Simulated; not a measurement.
# Sc2Ge2F8, PBE: a self-consistent calculation at fixed positions

Program: an electronic-structure code (development build), plane waves with its own PAW datasets. The cell is a known structure type with other elements put in, at an estimated volume. It was generated, and needn't be a real material.

## Input

Lengths are in Å, energies in eV and positions fractional. Keys for the starting density, mixing and convergence are left out.

```yaml
crystal:
  lattice:
    - [-3.496082, 3.496082, 3.079679]
    - [3.496082, -3.496082, 3.079679]
    - [3.496082, 3.496082, -3.079679]
  atoms:
    - { symbol: Sc, position: [0.875, 0.125, 0.75] }
    - { symbol: Sc, position: [0.125, 0.875, 0.25] }
    - { symbol: Ge, position: [0.625, 0.375, 0.25] }
    - { symbol: Ge, position: [0.375, 0.625, 0.75] }
    - { symbol: F, position: [0.6376, 0.2071, 0.4305] }
    - { symbol: F, position: [0.2071, 0.2766, 0.5695] }
    - { symbol: F, position: [0.2766, 0.2071, 0.0695] }
    - { symbol: F, position: [0.2071, 0.6376, 0.9305] }
    - { symbol: F, position: [0.3624, 0.7929, 0.5695] }
    - { symbol: F, position: [0.7929, 0.3624, 0.0695] }
    - { symbol: F, position: [0.7234, 0.7929, 0.9305] }
    - { symbol: F, position: [0.7929, 0.7234, 0.4305] }
kpoints:
  mp_grid: { grid: [4, 4, 4], shift: [0.5, 0.5, 0.5] }
magnetization:
  spin_polarized: false
scf:
  occupations: { method: fermi_dirac }
  lower_state_search: "off"
hamiltonian:
  pseudopotentials: { kind: paw }
  xc: pbe
basis:
  ecutwfc: 420
```

## Result

- Free energy: -19320.3324 eV per cell, -1610.0277 eV per atom (its zero depends on the PAW datasets)
- Energy extrapolated to zero smearing: -19320.1305 eV per cell
- Valence electrons: 106
- k-points at the start of the run: 11
- Spin: not polarised

Electrons near each atom are the smooth valence density's integral over a sphere (radii in Å: Sc 1.40, Ge 1.40, F 0.96). The spheres may overlap, only waves up to 11 Å⁻¹ are summed, and the values aren't ionic charges.

| Atom | Electrons |
|---|---|
| Sc 1 | 9.62 |
| Sc 2 | 9.62 |
| Ge 3 | 17.13 |
| Ge 4 | 17.13 |
| F 5 | 6.89 |
| F 6 | 6.89 |
| F 7 | 6.89 |
| F 8 | 6.89 |
| F 9 | 6.89 |
| F 10 | 6.89 |
| F 11 | 6.89 |
| F 12 | 6.89 |

Long-wave Fourier components of the smooth valence density, as its integral over the cell times exp(-iG·r), in electrons:

| h k l | d, Å | Re | Im |
|---|---|---|---|
| 0 1 0 | 4.622 | -8.02 | 0.00 |
| 0 1 -1 | 4.622 | 8.02 | 0.00 |
| 1 0 0 | 4.622 | -8.02 | 0.00 |
| 1 0 -1 | 4.622 | -8.02 | 0.00 |
| 1 -1 -1 | 3.496 | 43.1 | 0.00 |
| 1 -1 1 | 3.496 | -43.1 | 0.00 |
| 0 1 1 | 2.788 | -16.5 | 0.00 |
| 1 0 -2 | 2.788 | 16.5 | 0.00 |
| 1 -2 0 | 2.788 | 16.5 | 0.00 |
| 1 -2 1 | 2.788 | 16.5 | 0.00 |
| 2 -1 0 | 2.788 | 16.5 | 0.00 |
| 2 -1 -1 | 2.788 | -16.5 | 0.00 |
| 0 1 -2 | 2.788 | 16.5 | 0.00 |
| 1 0 1 | 2.788 | 16.5 | 0.00 |

This state isn't known to be the ground state.
